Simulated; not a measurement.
# RuNaO2, PBE0: a self-consistent calculation at fixed positions

Program: an electronic-structure code (development build), plane waves with its own PAW datasets. The cell is strained, with displaced atoms. It was generated, and needn't be a real material.

## Input

Lengths are in Å, energies in eV and positions fractional. Keys for the starting density, mixing and convergence are left out.

```yaml
crystal:
  lattice:
    - [1.505968, 2.617805, 0.0067]
    - [-1.514219, 2.622569, 0.007157]
    - [0.001918, -1.732216, 5.501519]
  atoms:
    - { symbol: Ru, position: [0.487022, 0.513006, 0.505291], spin: 2.0 }
    - { symbol: Na, position: [0.006651, 0.015115, 0.007472] }
    - { symbol: O, position: [0.238682, 0.232408, 0.694448] }
    - { symbol: O, position: [0.757263, 0.784854, 0.293941] }
kpoints:
  mp_grid: { grid: [7, 7, 3], shift: [0, 0, 0] }
magnetization:
  spin_polarized: true
scf:
  occupations: { method: fermi_dirac, width: 0.0536 }
hamiltonian:
  pseudopotentials: { kind: paw }
  xc: pbe0
basis:
  ecutwfc: 420
```

## Result

- Free energy: -8500.8924 eV per cell, -2125.2231 eV per atom (its zero depends on the PAW datasets)
- Energy extrapolated to zero smearing: -8500.8924 eV per cell
- Valence electrons: 37
- k-points at the start of the run: 74
- Spin: collinear
- Total spin moment of the cell: about 1.0 μB

Electrons near each atom are the smooth valence density's integral over a sphere (radii in Å: Ru 1.40, Na 1.40, O 0.95). The spheres may overlap, only waves up to 11 Å⁻¹ are summed, and the values aren't ionic charges. The spin moments are the program's own, from other spheres that don't overlap.

| Atom | Electrons | Spin moment, μB |
|---|---|---|
| Ru 1 | 15.49 | 0.66 |
| Na 2 | 8.46 | 0.00 |
| O 3 | 5.78 | 0.05 |
| O 4 | 5.74 | 0.05 |

Long-wave Fourier components of the smooth valence density, as the integral over the cell of the density times exp(-iG·r), in electrons:

| h k l | d, Å | Re | Im |
|---|---|---|---|
| 0 0 1 | 5.506 | -8.91 | -0.08 |
| 0 0 2 | 2.753 | 8.29 | -1.71 |
| 0 1 0 | 2.589 | -0.66 | 0.01 |
| 1 1 -1 | 2.586 | -1.27 | -0.89 |
| 1 0 0 | 2.582 | -1.47 | -0.91 |
| 1 1 0 | 2.501 | 6.39 | -0.52 |
| 0 1 -1 | 2.495 | 6.35 | 0.02 |
| 1 0 -1 | 2.490 | 6.41 | 1.12 |
| 0 1 1 | 2.215 | 18.6 | -1.70 |
| 1 0 1 | 2.211 | 18.9 | 0.13 |
| 1 1 -2 | 2.207 | 18.7 | -0.52 |
| 1 1 1 | 2.058 | 2.33 | -0.81 |
| 0 1 -2 | 2.050 | 1.98 | -0.26 |
| 1 0 -2 | 2.047 | 2.66 | -0.82 |

This state isn't known to be the ground state.
